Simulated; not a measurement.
# AsK, PBE: a self-consistent calculation at fixed positions

Program: an electronic-structure code (development build), plane waves with its own PAW datasets. The system is an isolated atom, molecule or cluster in a periodic box.

## Input

Lengths are in Å, energies in eV and positions fractional. Keys for the starting density, mixing and convergence are left out.

```yaml
crystal:
  lattice:
    - [11.91861, 0.0, 0.0]
    - [0.0, 7.659801, 0.0]
    - [0.0, 0.0, 9.53123]
  atoms:
    - { symbol: As, position: [0.859603, 0.662061, 0.572202] }
    - { symbol: K, position: [0.082055, 0.665295, 0.307681] }
kpoints:
  mp_grid: { grid: [1, 1, 1], shift: [0.0, 0.0, 0.0] }
magnetization:
  spin_polarized: false
scf:
  occupations: { method: fermi_dirac }
  lower_state_search: "off"
hamiltonian:
  pseudopotentials: { kind: paw }
  xc: pbe
basis:
  ecutwfc: 420
```

## Result

- Free energy: -6390.7058 eV per cell, -3195.3529 eV per atom (its zero depends on the PAW datasets)
- Energy extrapolated to zero smearing: -6390.5386 eV per cell
- Valence electrons: 24
- k-points at the start of the run: 1
- Spin: not polarised

Electrons near each atom are the smooth valence density's integral over a sphere (radii in Å: As 1.40, K 1.40). The spheres may overlap, only waves up to 11 Å⁻¹ are summed, and the values aren't ionic charges.

| Atom | Electrons |
|---|---|
| As 1 | 13.56 |
| K 2 | 7.77 |

Long-wave Fourier components of the smooth valence density, as its integral over the cell times exp(-iG·r), in electrons:

| h k l | d, Å | Re | Im |
|---|---|---|---|
| 1 0 0 | 11.919 | 16.6 | 7.57 |
| 0 0 1 | 9.531 | -16.1 | -0.99 |
| 0 1 0 | 7.660 | -11.4 | 18.8 |
| 1 0 1 | 7.444 | -18.8 | -10.7 |
| 1 0 -1 | 7.444 | -2.35 | -6.17 |
| 1 1 0 | 6.444 | -13.8 | 9.32 |
| 1 -1 0 | 6.444 | -1.99 | -16.8 |
| 0 1 1 | 5.971 | 8.54 | -12.3 |
| 0 1 -1 | 5.971 | 6.89 | -13.0 |
| 2 0 0 | 5.959 | 1.29 | 7.00 |
| 1 1 1 | 5.338 | 17.5 | -9.70 |
| 1 1 -1 | 5.338 | 5.95 | 1.36 |
| 1 -1 1 | 5.338 | 0.51 | 20.0 |
| 1 -1 -1 | 5.338 | -3.70 | 4.92 |

This state isn't known to be the ground state.
